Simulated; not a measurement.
# CsO8AuS2, PBE: a self-consistent calculation at fixed positions

Program: an electronic-structure code (development build), plane waves with its own PAW datasets. The cell is a known structure type with other elements put in, then strained and with its atoms displaced. It was generated, and needn't be a real material.

## Input

Lengths are in Å, energies in eV and positions fractional. Keys for the starting density, mixing and convergence are left out.

```yaml
crystal:
  lattice:
    - [-0.002579, 5.201745, -0.067198]
    - [5.332478, -2.603534, -0.017263]
    - [3.317346, 0.083476, -6.857342]
  atoms:
    - { symbol: Cs, position: [0.488744, 0.977735, 0.509242] }
    - { symbol: O, position: [0.674321, 0.338871, 0.059091] }
    - { symbol: O, position: [0.322604, 0.621429, 0.948364] }
    - { symbol: Au, position: [0.994326, 0.981543, 0.988968] }
    - { symbol: O, position: [0.355907, 0.251493, 0.789344] }
    - { symbol: O, position: [0.15351, 0.749228, 0.194861] }
    - { symbol: O, position: [0.599223, 0.744944, 0.222344] }
    - { symbol: O, position: [0.846154, 0.189454, 0.821022] }
    - { symbol: S, position: [0.715659, 0.404327, 0.867451] }
    - { symbol: S, position: [0.294193, 0.629148, 0.143364] }
    - { symbol: O, position: [0.86772, 0.697043, 0.683644] }
    - { symbol: O, position: [0.18908, 0.262823, 0.323928] }
kpoints:
  mp_grid: { grid: [4, 4, 3], shift: [0.0, 0.0, 0.0] }
magnetization:
  spin_polarized: false
scf:
  occupations: { method: gaussian, width: 0.0105 }
  lower_state_search: "off"
hamiltonian:
  pseudopotentials: { kind: paw }
  xc: pbe
basis:
  ecutwfc: 420
```

## Result

- Free energy: -25152.0927 eV per cell, -2096.0077 eV per atom (its zero depends on the PAW datasets)
- Energy extrapolated to zero smearing: -25152.0927 eV per cell
- Valence electrons: 88
- k-points at the start of the run: 26
- Spin: not polarised

Electrons near each atom are the smooth valence density's integral over a sphere (radii in Å: Cs 1.40, O 0.95, Au 1.40, S 1.32). The spheres may overlap, only waves up to 11 Å⁻¹ are summed, and the values aren't ionic charges.

| Atom | Electrons |
|---|---|
| Cs 1 | 6.71 |
| O 2 | 6.05 |
| O 3 | 5.81 |
| Au 4 | 18.23 |
| O 5 | 5.57 |
| O 6 | 6.09 |
| O 7 | 5.67 |
| O 8 | 5.69 |
| S 9 | 8.22 |
| S 10 | 8.76 |
| O 11 | 5.69 |
| O 12 | 5.47 |

Long-wave Fourier components of the smooth valence density, as its integral over the cell times exp(-iG·r), in electrons:

| h k l | d, Å | Re | Im |
|---|---|---|---|
| 0 0 1 | 6.824 | 28.5 | 0.89 |
| 0 1 1 | 5.127 | 12.5 | 1.90 |
| 0 1 0 | 4.777 | 7.62 | 2.28 |
| 1 -1 0 | 4.591 | 9.49 | -0.28 |
| 1 0 0 | 4.545 | 6.91 | -2.02 |
| 1 0 1 | 4.270 | 1.64 | 4.91 |
| 1 -1 -1 | 4.199 | 0.72 | -1.50 |
| 0 1 2 | 3.646 | 30.2 | 2.90 |
| 1 -1 1 | 3.511 | 14.9 | 2.07 |
| 1 0 -1 | 3.431 | 19.5 | -1.85 |
| 0 0 2 | 3.412 | 1.43 | 2.66 |
| 0 1 -1 | 3.287 | -6.73 | -1.07 |
| 1 0 2 | 3.098 | 8.62 | 3.38 |
| 1 -1 -2 | 3.030 | 8.40 | -6.00 |

This state isn't known to be the ground state.
